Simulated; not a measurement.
# Cl4Bi2Ag2S2, r2SCAN: a self-consistent calculation at fixed positions

Program: an electronic-structure code (development build), plane waves with its own PAW datasets. The cell is disordered. It was generated, and needn't be a real material.

## Input

Lengths are in Å, energies in eV and positions fractional. Keys for the starting density, mixing and convergence are left out.

```yaml
crystal:
  lattice:
    - [5.972092, -0.398258, 1.030554]
    - [-0.383153, 6.907097, 0.066087]
    - [1.351054, 1.013459, 6.307234]
  atoms:
    - { symbol: Cl, position: [0.831611, 0.593607, 0.330142] }
    - { symbol: Cl, position: [0.627062, 0.377935, 0.128691] }
    - { symbol: Cl, position: [0.68249, 0.756435, 0.680893] }
    - { symbol: Cl, position: [0.63568, 0.013423, 0.323877] }
    - { symbol: Bi, position: [0.188108, 0.774291, 0.690804] }
    - { symbol: Bi, position: [0.348042, 0.762207, 0.139846] }
    - { symbol: Ag, position: [0.156176, 0.187874, 0.087613] }
    - { symbol: Ag, position: [0.185394, 0.348745, 0.525834] }
    - { symbol: S, position: [0.654256, 0.33627, 0.724515] }
    - { symbol: S, position: [0.826268, 0.026601, 0.881519] }
kpoints:
  mp_grid: { grid: [3, 3, 3], shift: [0.5, 0.5, 0.0] }
magnetization:
  spin_polarized: false
scf:
  occupations: { method: fermi_dirac, width: 0.1044 }
  lower_state_search: "off"
hamiltonian:
  pseudopotentials: { kind: paw }
  xc: r2scan
basis:
  ecutwfc: 500
```

## Result

- Free energy: -46171.9121 eV per cell, -4617.1912 eV per atom (its zero depends on the PAW datasets)
- Energy extrapolated to zero smearing: -46171.7923 eV per cell
- Valence electrons: 108
- k-points at the start of the run: 14
- Spin: not polarised

Electrons near each atom are the smooth valence density's integral over a sphere (radii in Å: Cl 1.28, Bi 1.40, Ag 1.40, S 1.32). The spheres may overlap, only waves up to 11 Å⁻¹ are summed, and the values aren't ionic charges.

| Atom | Electrons |
|---|---|
| Cl 1 | 6.15 |
| Cl 2 | 6.11 |
| Cl 3 | 6.18 |
| Cl 4 | 6.17 |
| Bi 5 | 12.58 |
| Bi 6 | 12.57 |
| Ag 7 | 17.76 |
| Ag 8 | 17.77 |
| S 9 | 4.89 |
| S 10 | 5.03 |

Long-wave Fourier components of the smooth valence density, as its integral over the cell times exp(-iG·r), in electrons:

| h k l | d, Å | Re | Im |
|---|---|---|---|
| 0 1 0 | 6.716 | -1.27 | -5.10 |
| 0 0 1 | 5.962 | 0.00 | -5.42 |
| 1 0 0 | 5.572 | 5.60 | -23.2 |
| 1 0 1 | 5.177 | -5.99 | 5.93 |
| 0 1 1 | 5.013 | 6.33 | -3.62 |
| 1 -1 0 | 4.747 | 5.60 | 12.3 |
| 1 1 1 | 4.117 | 5.09 | -7.50 |
| 1 -1 1 | 4.083 | 5.90 | -7.14 |
| 0 1 -1 | 4.056 | 21.6 | -1.28 |
| 1 1 0 | 3.941 | -6.17 | -10.2 |
| 1 0 -1 | 3.464 | -1.47 | -4.46 |
| 1 -1 -1 | 3.430 | 0.72 | -3.09 |
| 0 2 0 | 3.358 | -27.8 | 8.81 |
| 0 2 1 | 3.231 | -16.0 | -21.6 |

This state isn't known to be the ground state.
